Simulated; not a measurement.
# Tb2Si4Ag4, a composed functional: a self-consistent calculation at fixed positions

Program: an electronic-structure code (development build), plane waves with its own PAW datasets. The cell is a crystal's, with a point defect. It was generated, and needn't be a real material.

## Input

Lengths are in Å, energies in eV and positions fractional. Keys for the starting density, mixing and convergence are left out.

```yaml
crystal:
  lattice:
    - [-0.089996, 8.169607, 0.232358]
    - [4.296205, -0.044998, 0.073128]
    - [2.030673, 1.869085, -5.516157]
  atoms:
    - { symbol: Tb, position: [0.012803, 0.004364, 0.002045] }
    - { symbol: Tb, position: [0.485913, 0.994901, 0.007] }
    - { symbol: Si, position: [0.198024, 0.407121, 0.213166] }
    - { symbol: Si, position: [0.696365, 0.432102, 0.186088] }
    - { symbol: Ag, position: [0.307078, 0.571375, 0.806984] }
    - { symbol: Si, position: [0.806748, 0.618715, 0.794131] }
    - { symbol: Ag, position: [0.387896, 0.225555, 0.499785] }
    - { symbol: Ag, position: [0.867354, 0.236198, 0.500724] }
    - { symbol: Si, position: [0.130376, 0.784252, 0.502958] }
    - { symbol: Ag, position: [0.629558, 0.776656, 0.514054] }
kpoints:
  mp_grid: { grid: [3, 5, 3], shift: [0.0, 0.5, 0.0] }
magnetization:
  spin_polarized: false
scf:
  occupations: { method: gaussian, width: 0.0559 }
  lower_state_search: standard
hamiltonian:
  pseudopotentials: { kind: paw }
  xc: { exchange: r2scan, correlation: pbesol }
basis:
  ecutwfc: 500
```

## Result

- Free energy: -52942.1973 eV per cell, -5294.2197 eV per atom (its zero depends on the PAW datasets)
- Energy extrapolated to zero smearing: -52942.1894 eV per cell
- Valence electrons: 130
- k-points at the start of the run: 23
- Spin: not polarised

Electrons near each atom are the smooth valence density's integral over a sphere (radii in Å: Tb 1.40, Si 1.40, Ag 1.40). The spheres may overlap, only waves up to 11 Å⁻¹ are summed, and the values aren't ionic charges.

| Atom | Electrons |
|---|---|
| Tb 1 | 16.70 |
| Tb 2 | 16.71 |
| Si 3 | 3.50 |
| Si 4 | 3.47 |
| Ag 5 | 18.43 |
| Si 6 | 3.51 |
| Ag 7 | 18.21 |
| Ag 8 | 18.18 |
| Si 9 | 3.13 |
| Ag 10 | 18.21 |

Long-wave Fourier components of the smooth valence density, as its integral over the cell times exp(-iG·r), in electrons:

| h k l | d, Å | Re | Im |
|---|---|---|---|
| 1 0 0 | 7.808 | -16.7 | -4.27 |
| 0 0 1 | 5.602 | -12.5 | 13.7 |
| 1 0 1 | 5.362 | 19.9 | -23.5 |
| 0 1 0 | 4.057 | 15.8 | -7.08 |
| 1 0 -1 | 4.024 | -1.65 | -12.5 |
| 0 1 1 | 3.963 | 4.50 | 3.95 |
| 2 0 0 | 3.904 | 11.3 | 21.5 |
| 1 -1 0 | 3.784 | 5.20 | 19.7 |
| 2 0 1 | 3.766 | 10.4 | -19.2 |
| 1 1 1 | 3.679 | 5.24 | 14.3 |
| 1 1 0 | 3.440 | -1.23 | -0.48 |
| 1 -1 -1 | 3.405 | 6.98 | -5.55 |
| 2 -1 0 | 2.992 | -0.21 | -0.58 |
| 1 0 2 | 2.925 | 3.12 | 15.1 |

This state isn't known to be the ground state.
